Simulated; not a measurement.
# Cl6FeNb, a composed functional: a self-consistent calculation at fixed positions

Program: an electronic-structure code (development build), plane waves with its own PAW datasets. The cell is a known structure type with other elements put in, at an estimated volume. It was generated, and needn't be a real material.

## Input

Lengths are in Å, energies in eV and positions fractional. Keys for the starting density, mixing and convergence are left out.

```yaml
crystal:
  lattice:
    - [3.395918, 5.881897, 0.0]
    - [-3.395918, 5.881897, 0.0]
    - [0.0, -3.921265, 5.936945]
  atoms:
    - { symbol: Cl, position: [0.3557, 0.1713, 0.2649] }
    - { symbol: Cl, position: [0.7379, 0.3557, 0.2649] }
    - { symbol: Cl, position: [0.1713, 0.7379, 0.2649] }
    - { symbol: Cl, position: [0.6443, 0.8287, 0.7351] }
    - { symbol: Cl, position: [0.2621, 0.6443, 0.7351] }
    - { symbol: Cl, position: [0.8287, 0.2621, 0.7351] }
    - { symbol: Fe, position: [0.0, 0.0, 0.0] }
    - { symbol: Nb, position: [0.5, 0.5, 0.5] }
kpoints:
  mp_grid: { grid: [3, 3, 3], shift: [0.0, 0.0, 0.5] }
magnetization:
  spin_polarized: false
scf:
  occupations: { method: fermi_dirac }
  lower_state_search: "off"
hamiltonian:
  pseudopotentials: { kind: paw }
  xc:
    exchange: { pbe: { weight: 1.0, kappa: 0.496, mu: 0.176 } }
    correlation: pbe
total_charge: -1
basis:
  ecutwfc: 420
```

## Result

- Free energy: -15384.3153 eV per cell, -1923.0394 eV per atom (its zero depends on the PAW datasets)
- Energy extrapolated to zero smearing: -15384.1218 eV per cell
- Valence electrons: 72
- k-points at the start of the run: 6
- Spin: not polarised

Electrons near each atom are the smooth valence density's integral over a sphere (radii in Å: Cl 1.28, Fe 1.40, Nb 1.40). The spheres may overlap, only waves up to 11 Å⁻¹ are summed, and the values aren't ionic charges.

| Atom | Electrons |
|---|---|
| Cl 1 | 6.24 |
| Cl 2 | 6.24 |
| Cl 3 | 6.24 |
| Cl 4 | 6.24 |
| Cl 5 | 6.24 |
| Cl 6 | 6.24 |
| Fe 7 | 15.00 |
| Nb 8 | 11.40 |

Long-wave Fourier components of the smooth valence density, as its integral over the cell times exp(-iG·r), in electrons:

| h k l | d, Å | Re | Im |
|---|---|---|---|
| 0 0 1 | 5.937 | 0.50 | 0.00 |
| 1 0 0 | 5.585 | 1.38 | 0.00 |
| 1 1 -1 | 5.585 | 1.38 | 0.00 |
| 0 1 0 | 5.585 | 1.38 | 0.00 |
| 1 0 -1 | 4.908 | 30.9 | 0.00 |
| 1 1 0 | 4.908 | 30.9 | 0.00 |
| 0 1 -1 | 4.908 | 30.9 | 0.00 |
| 1 0 1 | 3.550 | 14.6 | 0.00 |
| 0 1 1 | 3.550 | 14.6 | 0.00 |
| 1 1 -2 | 3.550 | 14.6 | 0.00 |
| 1 -1 0 | 3.396 | 9.45 | 0.00 |
| 2 1 -1 | 3.396 | 9.45 | 0.00 |
| 1 2 -1 | 3.396 | 9.45 | 0.00 |
| 1 0 -2 | 3.047 | 5.37 | 0.00 |

This state isn't known to be the ground state.
